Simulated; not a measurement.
# SrHgBr3, Hartree-Fock: a self-consistent calculation at fixed positions

Program: an electronic-structure code (development build), plane waves with its own PAW datasets. The cell is a known structure type with other elements put in, at an estimated volume. It was generated, and needn't be a real material.

## Input

Lengths are in Å, energies in eV and positions fractional. Keys for the starting density, mixing and convergence are left out.

```yaml
crystal:
  lattice:
    - [5.716158, 0.0, 0.0]
    - [0.0, 5.716158, 0.0]
    - [0.0, 0.0, 5.716158]
  atoms:
    - { symbol: Sr, position: [0.0, 0.0, 0.0] }
    - { symbol: Hg, position: [0.5, 0.5, 0.5] }
    - { symbol: Br, position: [0.0, 0.5, 0.5] }
    - { symbol: Br, position: [0.5, 0.0, 0.5] }
    - { symbol: Br, position: [0.5, 0.5, 0.0] }
kpoints:
  mp_grid: { grid: [2, 2, 2], shift: [0, 0, 0] }
magnetization:
  spin_polarized: false
scf:
  occupations: { method: fermi_dirac }
hamiltonian:
  pseudopotentials: { kind: paw }
  xc: hf
basis:
  ecutwfc: 420
```

## Result

The hybrid ran on the mesh above. Its free energy and density were then corrected to a 3×3×3 mesh, by adding the change that a PBE run showed between the two meshes.

- Free energy: -25420.6684 eV per cell, -5084.1337 eV per atom (its zero depends on the PAW datasets)
- Valence electrons: 51
- k-points at the start of the run: 4
- Spin: not polarised

Electrons near each atom are the smooth valence density's integral over a sphere (radii in Å: Sr 1.40, Hg 1.40, Br 1.40). The spheres may overlap, only waves up to 11 Å⁻¹ are summed, and the values aren't ionic charges.

| Atom | Electrons |
|---|---|
| Sr 1 | 7.75 |
| Hg 2 | 18.49 |
| Br 3 | 6.13 |
| Br 4 | 6.13 |
| Br 5 | 6.13 |

Long-wave Fourier components of the smooth valence density, as its integral over the cell times exp(-iG·r), in electrons:

| h k l | d, Å | Re | Im |
|---|---|---|---|
| 0 0 1 | 5.716 | -15.8 | 0.00 |
| 0 1 0 | 5.716 | -15.8 | 0.00 |
| 1 0 0 | 5.716 | -15.8 | 0.00 |
| 0 1 1 | 4.042 | 16.6 | 0.00 |
| 0 1 -1 | 4.042 | 16.6 | 0.00 |
| 1 0 1 | 4.042 | 16.6 | 0.00 |
| 1 0 -1 | 4.042 | 16.6 | 0.00 |
| 1 1 0 | 4.042 | 16.6 | 0.00 |
| 1 -1 0 | 4.042 | 16.6 | 0.00 |
| 1 1 1 | 3.300 | 1.75 | 0.00 |
| 1 1 -1 | 3.300 | 1.75 | 0.00 |
| 1 -1 1 | 3.300 | 1.75 | 0.00 |
| 1 -1 -1 | 3.300 | 1.75 | 0.00 |
| 0 0 2 | 2.858 | 24.2 | 0.00 |

This state isn't known to be the ground state.
